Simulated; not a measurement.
# ScH2O, r2SCAN: a self-consistent calculation at fixed positions

Program: an electronic-structure code (development build), plane waves with its own PAW datasets. The system is an isolated atom, molecule or cluster in a periodic box.

## Input

Lengths are in Å, energies in eV and positions fractional. Keys for the starting density, mixing and convergence are left out.

```yaml
crystal:
  lattice:
    - [12.150922, 0.0, 0.0]
    - [0.0, 11.194815, 0.0]
    - [0.0, 0.0, 12.691276]
  atoms:
    - { symbol: Sc, position: [0.5294631, 0.516007856, 0.46466581], spin: 0.5 }
    - { symbol: H, position: [0.623477031, 0.413130743, 0.381410114] }
    - { symbol: H, position: [0.376522969, 0.565705979, 0.417170638] }
    - { symbol: O, position: [0.585993692, 0.586869257, 0.618589886], spin: 0.5 }
kpoints:
  mp_grid: { grid: [1, 1, 1], shift: [0.0, 0.0, 0.0] }
magnetization:
  spin_polarized: true
scf:
  occupations: { method: fermi_dirac }
hamiltonian:
  pseudopotentials: { kind: paw }
  xc: r2scan
basis:
  ecutwfc: 500
```

## Result

- Free energy: -2736.6233 eV per cell, -684.1558 eV per atom (its zero depends on the PAW datasets)
- Energy extrapolated to zero smearing: -2736.6231 eV per cell
- Valence electrons: 19
- k-points at the start of the run: 1
- Spin: collinear
- Total spin moment of the cell: about 1.0 μB

Electrons near each atom are the smooth valence density's integral over a sphere (radii in Å: Sc 1.40, H 0.66, O 0.95). The spheres may overlap, only waves up to 11 Å⁻¹ are summed, and the values aren't ionic charges. The spin moments are the program's own, from other spheres that don't overlap.

| Atom | Electrons | Spin moment, μB |
|---|---|---|
| Sc 1 | 9.26 | -0.04 |
| H 2 | 0.63 | 0.01 |
| H 3 | 0.61 | 0.01 |
| O 4 | 5.31 | 0.90 |

Long-wave Fourier components of the smooth valence density, as its integral over the cell times exp(-iG·r), in electrons:

| h k l | d, Å | Re | Im |
|---|---|---|---|
| 0 0 1 | 12.691 | -16.0 | 0.60 |
| 1 0 0 | 12.151 | -16.6 | 4.97 |
| 0 1 0 | 11.195 | -17.1 | 4.04 |
| 1 0 1 | 8.777 | 12.5 | -4.34 |
| 1 0 -1 | 8.777 | 15.8 | -3.36 |
| 0 1 1 | 8.395 | 12.4 | -3.40 |
| 0 1 -1 | 8.395 | 16.7 | -3.00 |
| 1 1 0 | 8.233 | 14.1 | -7.80 |
| 1 -1 0 | 8.233 | 16.0 | -0.78 |
| 1 1 1 | 6.907 | -9.19 | 4.75 |
| 1 1 -1 | 6.907 | -15.4 | 7.57 |
| 1 -1 1 | 6.907 | -14.1 | 2.24 |
| 1 -1 -1 | 6.907 | -13.2 | -1.10 |
| 0 0 2 | 6.346 | 9.06 | 0.15 |

This state isn't known to be the ground state.
